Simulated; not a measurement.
# S8Cu4Cd2Ge2, PBE +U: a self-consistent calculation at fixed positions

Program: an electronic-structure code (development build), plane waves with its own PAW datasets. The cell is a slab in vacuum. It was generated, and needn't be a real material.

## Input

Lengths are in Å, energies in eV and positions fractional. Keys for the starting density, mixing and convergence are left out.

```yaml
crystal:
  lattice:
    - [8.836526, 0.0, 0.0]
    - [0.138622, -7.539559, 0.0]
    - [0.0, 0.0, 18.620411]
  atoms:
    - { symbol: S, position: [0.974159, 0.208797, 0.174267] }
    - { symbol: S, position: [0.363293, 0.262958, 0.129651] }
    - { symbol: S, position: [0.961918, 0.767352, 0.179331] }
    - { symbol: S, position: [0.36547, 0.732536, 0.137969] }
    - { symbol: S, position: [0.151022, 0.998845, 0.01425] }
    - { symbol: S, position: [0.697634, 0.496815, 0.036209] }
    - { symbol: Cu, position: [0.141573, 0.23293, 0.092356], spin: 1.0 }
    - { symbol: Cu, position: [0.574542, 0.244323, 0.050131], spin: -1.0 }
    - { symbol: Cu, position: [0.138615, 0.762825, 0.087919], spin: -1.0 }
    - { symbol: Cu, position: [0.554015, 0.754202, 0.058078], spin: 1.0 }
    - { symbol: S, position: [0.695714, 0.988029, 0.075072] }
    - { symbol: S, position: [0.104445, 0.506183, 0.023799] }
    - { symbol: Cd, position: [0.409616, 0.986769, 0.212479] }
    - { symbol: Cd, position: [0.806118, 0.497041, 0.16591] }
    - { symbol: Ge, position: [0.844417, 0.983848, 0.17366] }
    - { symbol: Ge, position: [0.380802, 0.495432, 0.199358] }
kpoints:
  mp_grid: { grid: [2, 3, 1], shift: [0.0, 0.5, 0.0] }
magnetization:
  spin_polarized: true
scf:
  occupations: { method: fermi_dirac }
hamiltonian:
  pseudopotentials: { kind: paw }
  xc: pbe
  hubbard:
    sites: [{ species: Cu, l: d, u_eff: 2.41 }]
    projectors: all-electron-ortho-atomic
basis:
  ecutwfc: 420
```

## Result

- Free energy: -58811.2056 eV per cell, -3675.7004 eV per atom (its zero depends on the PAW datasets)
- Energy extrapolated to zero smearing: -58811.0694 eV per cell
- Valence electrons: 192
- k-points at the start of the run: 4
- Spin: collinear
- Total spin moment of the cell: about -1.6 μB

Electrons near each atom are the smooth valence density's integral over a sphere (radii in Å: S 1.32, Cu 1.40, Cd 1.40, Ge 1.40). The spheres may overlap, only waves up to 11 Å⁻¹ are summed, and the values aren't ionic charges. The spin moments are the program's own, from other spheres that don't overlap.

| Atom | Electrons | Spin moment, μB |
|---|---|---|
| S 1 | 5.59 | 0.00 |
| S 2 | 5.55 | -0.01 |
| S 3 | 5.71 | 0.00 |
| S 4 | 5.63 | -0.01 |
| S 5 | 5.13 | -0.34 |
| S 6 | 5.23 | -0.06 |
| Cu 7 | 19.00 | -0.12 |
| Cu 8 | 18.59 | -0.01 |
| Cu 9 | 18.82 | -0.14 |
| Cu 10 | 18.64 | -0.01 |
| S 11 | 5.41 | 0.01 |
| S 12 | 5.04 | -0.45 |
| Cd 13 | 18.66 | 0.01 |
| Cd 14 | 18.64 | 0.00 |
| Ge 15 | 13.74 | 0.01 |
| Ge 16 | 13.08 | -0.01 |

Long-wave Fourier components of the smooth valence density, as its integral over the cell times exp(-iG·r), in electrons:

| h k l | d, Å | Re | Im |
|---|---|---|---|
| 0 0 1 | 18.620 | 128 | -119 |
| 0 0 2 | 9.310 | 10.8 | -129 |
| 1 0 0 | 8.835 | -14.3 | -7.86 |
| 1 0 1 | 7.982 | -13.1 | 3.18 |
| 1 0 -1 | 7.982 | -2.48 | -11.2 |
| 0 1 0 | 7.540 | 5.20 | 2.80 |
| 0 1 1 | 6.988 | 3.49 | -4.18 |
| 0 1 -1 | 6.988 | -2.38 | 5.91 |
| 1 0 2 | 6.409 | -6.55 | 0.76 |
| 1 0 -2 | 6.409 | 1.14 | -0.13 |
| 0 0 3 | 6.207 | -42.0 | -58.2 |
| 0 1 2 | 5.859 | -1.92 | -3.00 |
| 0 1 -2 | 5.859 | -6.58 | -1.43 |
| 1 1 0 | 5.788 | -1.32 | -10.4 |

This state isn't known to be the ground state.
